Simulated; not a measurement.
# Al2HgSe4, r2SCAN: a self-consistent calculation at fixed positions

Program: an electronic-structure code (development build), plane waves with its own PAW datasets. The cell matches entry 1537368 of the Crystallography Open Database, at 1.000 times its volume per atom.

## Input

Lengths are in Å, energies in eV and positions fractional. Keys for the starting density, mixing and convergence are left out.

```yaml
crystal:
  lattice:
    - [0.0, 5.708522, 0.0]
    - [5.708522, 0.0, 0.0]
    - [2.854261, 2.854261, -5.370491]
  atoms:
    - { symbol: Al, position: [0.75, 0.25, 0.5] }
    - { symbol: Hg, position: [0.0, 0.0, 0.0] }
    - { symbol: Se, position: [0.403, 0.413, 0.724] }
    - { symbol: Se, position: [0.587, 0.127, 0.276] }
    - { symbol: Se, position: [0.873, 0.863, 0.724] }
    - { symbol: Se, position: [0.137, 0.597, 0.276] }
    - { symbol: Al, position: [0.5, 0.5, 0.0] }
kpoints:
  mp_grid: { grid: [4, 4, 4], shift: [0.0, 0.0, 0.0] }
magnetization:
  spin_polarized: false
scf:
  occupations: { method: fermi_dirac }
  lower_state_search: "off"
hamiltonian:
  pseudopotentials: { kind: paw }
  xc: r2scan
basis:
  ecutwfc: 500
```

## Result

- Free energy: -36826.9012 eV per cell, -5260.9859 eV per atom (its zero depends on the PAW datasets)
- Energy extrapolated to zero smearing: -36826.9012 eV per cell
- Valence electrons: 90
- k-points at the start of the run: 14
- Spin: not polarised

Electrons near each atom are the smooth valence density's integral over a sphere (radii in Å: Al 1.40, Hg 1.40, Se 1.40). The spheres may overlap, only waves up to 11 Å⁻¹ are summed, and the values aren't ionic charges.

| Atom | Electrons |
|---|---|
| Al 1 | 2.26 |
| Hg 2 | 18.64 |
| Se 3 | 15.22 |
| Se 4 | 15.22 |
| Se 5 | 15.22 |
| Se 6 | 15.22 |
| Al 7 | 2.31 |

Long-wave Fourier components of the smooth valence density, as its integral over the cell times exp(-iG·r), in electrons:

| h k l | d, Å | Re | Im |
|---|---|---|---|
| 0 0 1 | 5.370 | 7.83 | 0.00 |
| 0 1 0 | 5.041 | 10.6 | -0.20 |
| 0 1 1 | 5.041 | 10.6 | 0.20 |
| 1 0 0 | 5.041 | 10.6 | 0.20 |
| 1 0 1 | 5.041 | 10.6 | -0.20 |
| 1 1 1 | 4.037 | 15.8 | 0.00 |
| 1 -1 0 | 4.037 | 15.8 | 0.00 |
| 1 1 0 | 3.227 | 14.3 | 44.4 |
| 1 1 2 | 3.227 | 14.3 | -44.4 |
| 1 -1 1 | 3.227 | 14.3 | 44.4 |
| 1 -1 -1 | 3.227 | 14.3 | -44.4 |
| 0 1 2 | 3.033 | 16.9 | -1.03 |
| 0 1 -1 | 3.033 | 16.9 | 1.03 |
| 1 0 2 | 3.033 | 16.9 | 1.03 |

This state isn't known to be the ground state.
